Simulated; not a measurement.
# O8In4Ag4, PBE: a self-consistent calculation at fixed positions

Program: an electronic-structure code (development build), plane waves with its own PAW datasets. The cell is a slab in vacuum. It was generated, and needn't be a real material.

## Input

Lengths are in Å, energies in eV and positions fractional. Keys for the starting density, mixing and convergence are left out.

```yaml
crystal:
  lattice:
    - [3.383188, 0.0, 0.0]
    - [0.334562, -12.967449, 0.0]
    - [0.0, 0.0, 18.769521]
  atoms:
    - { symbol: O, position: [0.755884, 0.083838, 0.131184] }
    - { symbol: O, position: [0.271173, 0.086628, 0.287681] }
    - { symbol: O, position: [0.755474, 0.586184, 0.023695] }
    - { symbol: O, position: [0.267293, 0.582354, 0.182446] }
    - { symbol: O, position: [0.748273, 0.420093, 0.12885] }
    - { symbol: O, position: [0.273055, 0.419773, 0.28724] }
    - { symbol: O, position: [0.766664, 0.915359, 0.028737] }
    - { symbol: O, position: [0.25078, 0.920725, 0.182596] }
    - { symbol: In, position: [0.258053, 0.997095, 0.077192] }
    - { symbol: In, position: [0.771358, 0.000294, 0.232587] }
    - { symbol: In, position: [0.25702, 0.497401, 0.076925] }
    - { symbol: In, position: [0.766115, 0.500245, 0.232619] }
    - { symbol: Ag, position: [0.759048, 0.243426, 0.130328] }
    - { symbol: Ag, position: [0.262413, 0.248294, 0.286772] }
    - { symbol: Ag, position: [0.744368, 0.753391, 0.030462] }
    - { symbol: Ag, position: [0.265617, 0.748191, 0.184021] }
kpoints:
  mp_grid: { grid: [5, 2, 1], shift: [0.5, 0.0, 0.0] }
magnetization:
  spin_polarized: false
scf:
  occupations: { method: fermi_dirac }
  lower_state_search: "off"
hamiltonian:
  pseudopotentials: { kind: paw }
  xc: pbe
basis:
  ecutwfc: 420
```

## Result

- Free energy: -57285.0166 eV per cell, -3580.3135 eV per atom (its zero depends on the PAW datasets)
- Energy extrapolated to zero smearing: -57284.9934 eV per cell
- Valence electrons: 176
- k-points at the start of the run: 6
- Spin: not polarised

Electrons near each atom are the smooth valence density's integral over a sphere (radii in Å: O 0.95, In 1.40, Ag 1.40). The spheres may overlap, only waves up to 11 Å⁻¹ are summed, and the values aren't ionic charges.

| Atom | Electrons |
|---|---|
| O 1 | 5.62 |
| O 2 | 5.51 |
| O 3 | 5.49 |
| O 4 | 5.61 |
| O 5 | 5.61 |
| O 6 | 5.50 |
| O 7 | 5.55 |
| O 8 | 5.62 |
| In 9 | 11.42 |
| In 10 | 11.44 |
| In 11 | 11.39 |
| In 12 | 11.43 |
| Ag 13 | 17.96 |
| Ag 14 | 17.93 |
| Ag 15 | 17.96 |
| Ag 16 | 17.93 |

Long-wave Fourier components of the smooth valence density, as its integral over the cell times exp(-iG·r), in electrons:

| h k l | d, Å | Re | Im |
|---|---|---|---|
| 0 0 1 | 18.770 | 81.9 | -123 |
| 0 1 0 | 12.967 | 1.00 | 0.10 |
| 0 1 1 | 10.669 | -14.2 | 22.2 |
| 0 1 -1 | 10.669 | 15.5 | 23.7 |
| 0 0 2 | 9.385 | -30.6 | -74.0 |
| 0 1 2 | 7.603 | 13.1 | 28.1 |
| 0 1 -2 | 7.603 | -13.0 | 30.0 |
| 0 2 0 | 6.484 | -0.80 | -1.34 |
| 0 0 3 | 6.256 | -11.0 | -3.14 |
| 0 2 1 | 6.128 | -0.55 | -0.29 |
| 0 2 -1 | 6.128 | 2.75 | 0.70 |
| 0 1 3 | 5.635 | 7.55 | 0.05 |
| 0 1 -3 | 5.635 | -8.33 | 1.78 |
| 0 2 2 | 5.334 | -1.46 | -1.61 |

This state isn't known to be the ground state.
